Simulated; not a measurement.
# Ni8La4, PBE: a self-consistent calculation at fixed positions

Program: an electronic-structure code (development build), plane waves with its own PAW datasets. The cell is disordered. It was generated, and needn't be a real material.

## Input

Lengths are in Å, energies in eV and positions fractional. Keys for the starting density, mixing and convergence are left out.

```yaml
crystal:
  lattice:
    - [6.074564, -1.418693, -0.803082]
    - [0.508655, 5.66658, -0.551677]
    - [1.14884, 0.023425, 6.056902]
  atoms:
    - { symbol: Ni, position: [0.22717, 0.646776, 0.201412] }
    - { symbol: Ni, position: [0.580631, 0.628187, 0.350696] }
    - { symbol: Ni, position: [0.949107, 0.072819, 0.802817] }
    - { symbol: Ni, position: [0.885257, 0.583472, 0.781971] }
    - { symbol: Ni, position: [0.851492, 0.33016, 0.078699] }
    - { symbol: Ni, position: [0.696044, 0.841207, 0.001624] }
    - { symbol: Ni, position: [0.211915, 0.021212, 0.025976] }
    - { symbol: Ni, position: [0.173087, 0.30649, 0.587191] }
    - { symbol: La, position: [0.478393, 0.40045, 0.895201] }
    - { symbol: La, position: [0.284302, 0.779014, 0.648477] }
    - { symbol: La, position: [0.503629, 0.153329, 0.333847] }
    - { symbol: La, position: [0.936588, 0.943544, 0.365159] }
kpoints:
  mp_grid: { grid: [3, 3, 3], shift: [0.5, 0.5, 0.0] }
magnetization:
  spin_polarized: false
scf:
  occupations: { method: fermi_dirac }
  lower_state_search: "off"
hamiltonian:
  pseudopotentials: { kind: paw }
  xc: pbe
basis:
  ecutwfc: 420
```

## Result

- Free energy: -71715.5181 eV per cell, -5976.2932 eV per atom (its zero depends on the PAW datasets)
- Energy extrapolated to zero smearing: -71715.3428 eV per cell
- Valence electrons: 188
- k-points at the start of the run: 14
- Spin: not polarised

Electrons near each atom are the smooth valence density's integral over a sphere (radii in Å: Ni 1.38, La 1.40). The spheres may overlap, only waves up to 11 Å⁻¹ are summed, and the values aren't ionic charges.

| Atom | Electrons |
|---|---|
| Ni 1 | 17.52 |
| Ni 2 | 17.66 |
| Ni 3 | 17.88 |
| Ni 4 | 17.52 |
| Ni 5 | 17.57 |
| Ni 6 | 17.67 |
| Ni 7 | 17.84 |
| Ni 8 | 17.76 |
| La 9 | 8.51 |
| La 10 | 8.57 |
| La 11 | 8.57 |
| La 12 | 8.55 |

Long-wave Fourier components of the smooth valence density, as its integral over the cell times exp(-iG·r), in electrons:

| h k l | d, Å | Re | Im |
|---|---|---|---|
| 1 0 0 | 6.234 | 21.6 | 0.10 |
| 0 0 1 | 6.142 | 29.5 | -1.08 |
| 0 1 0 | 5.658 | -2.27 | 7.21 |
| 1 0 1 | 4.476 | 6.60 | 48.2 |
| 1 -1 0 | 4.469 | 19.8 | 11.9 |
| 0 1 -1 | 4.311 | 1.48 | -3.52 |
| 1 0 -1 | 4.280 | 16.2 | -10.8 |
| 0 1 1 | 4.026 | 31.7 | 8.67 |
| 1 1 0 | 3.956 | 3.57 | -25.6 |
| 1 -1 1 | 3.772 | -6.62 | 5.22 |
| 1 -1 -1 | 3.474 | -17.0 | -24.1 |
| 1 1 -1 | 3.356 | 5.74 | 6.93 |
| 1 1 1 | 3.297 | 7.63 | -28.8 |
| 2 0 0 | 3.117 | -20.8 | -1.06 |

This state isn't known to be the ground state.
